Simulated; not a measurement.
# HgSc, a composed functional: a self-consistent calculation at fixed positions

Program: an electronic-structure code (development build), plane waves with its own PAW datasets. The cell is a known structure type with other elements put in, then strained and with its atoms displaced. It was generated, and needn't be a real material.

## Input

Lengths are in Å, energies in eV and positions fractional. Keys for the starting density, mixing and convergence are left out.

```yaml
crystal:
  lattice:
    - [3.710273, -0.000248, -0.004953]
    - [-0.000248, 3.631368, 0.015264]
    - [-0.004953, 0.015264, 3.662431]
  atoms:
    - { symbol: Hg, position: [0.509967, 0.467917, 0.470346] }
    - { symbol: Sc, position: [0.950444, 0.000144, 0.036653] }
kpoints:
  mp_grid: { grid: [3, 3, 3], shift: [0, 0, 0] }
magnetization:
  spin_polarized: false
scf:
  occupations: { method: fermi_dirac }
hamiltonian:
  pseudopotentials: { kind: paw }
  xc:
    exchange: pbe
    correlation: pbe
    exx: [{ coeff: 0.166, omega: 0.917 }, { coeff: 0.113 }]
basis:
  ecutwfc: 420
```

## Result

The hybrid ran on the mesh above. Its free energy and density were then corrected to a 5×5×5 mesh, by adding the change that a PBE run showed between the two meshes.

- Free energy: -15950.8825 eV per cell, -7975.4413 eV per atom (its zero depends on the PAW datasets)
- Valence electrons: 31
- k-points at the start of the run: 14
- Spin: not polarised

Electrons near each atom are the smooth valence density's integral over a sphere (radii in Å: Hg 1.40, Sc 1.40). The spheres may overlap, only waves up to 11 Å⁻¹ are summed, and the values aren't ionic charges.

| Atom | Electrons |
|---|---|
| Hg 1 | 18.64 |
| Sc 2 | 9.28 |

Long-wave Fourier components of the smooth valence density, as its integral over the cell times exp(-iG·r), in electrons:

| h k l | d, Å | Re | Im |
|---|---|---|---|
| 1 0 0 | 3.710 | -7.59 | 3.17 |
| 0 0 1 | 3.662 | -7.17 | -4.36 |
| 0 1 0 | 3.631 | -6.90 | -2.90 |
| 1 0 -1 | 2.610 | 15.2 | 0.12 |
| 1 0 1 | 2.603 | 16.2 | 1.78 |
| 1 -1 0 | 2.595 | 15.6 | -1.17 |
| 1 1 0 | 2.595 | 15.9 | 3.16 |
| 0 1 1 | 2.590 | 15.3 | 2.86 |
| 0 1 -1 | 2.568 | 16.0 | 1.39 |
| 1 -1 -1 | 2.125 | -3.75 | 5.99 |
| 1 1 1 | 2.122 | -3.52 | -2.33 |
| 1 1 -1 | 2.113 | -4.54 | 2.69 |
| 1 -1 1 | 2.110 | -3.91 | 1.01 |
| 2 0 0 | 1.855 | 9.71 | 1.27 |

This state isn't known to be the ground state.
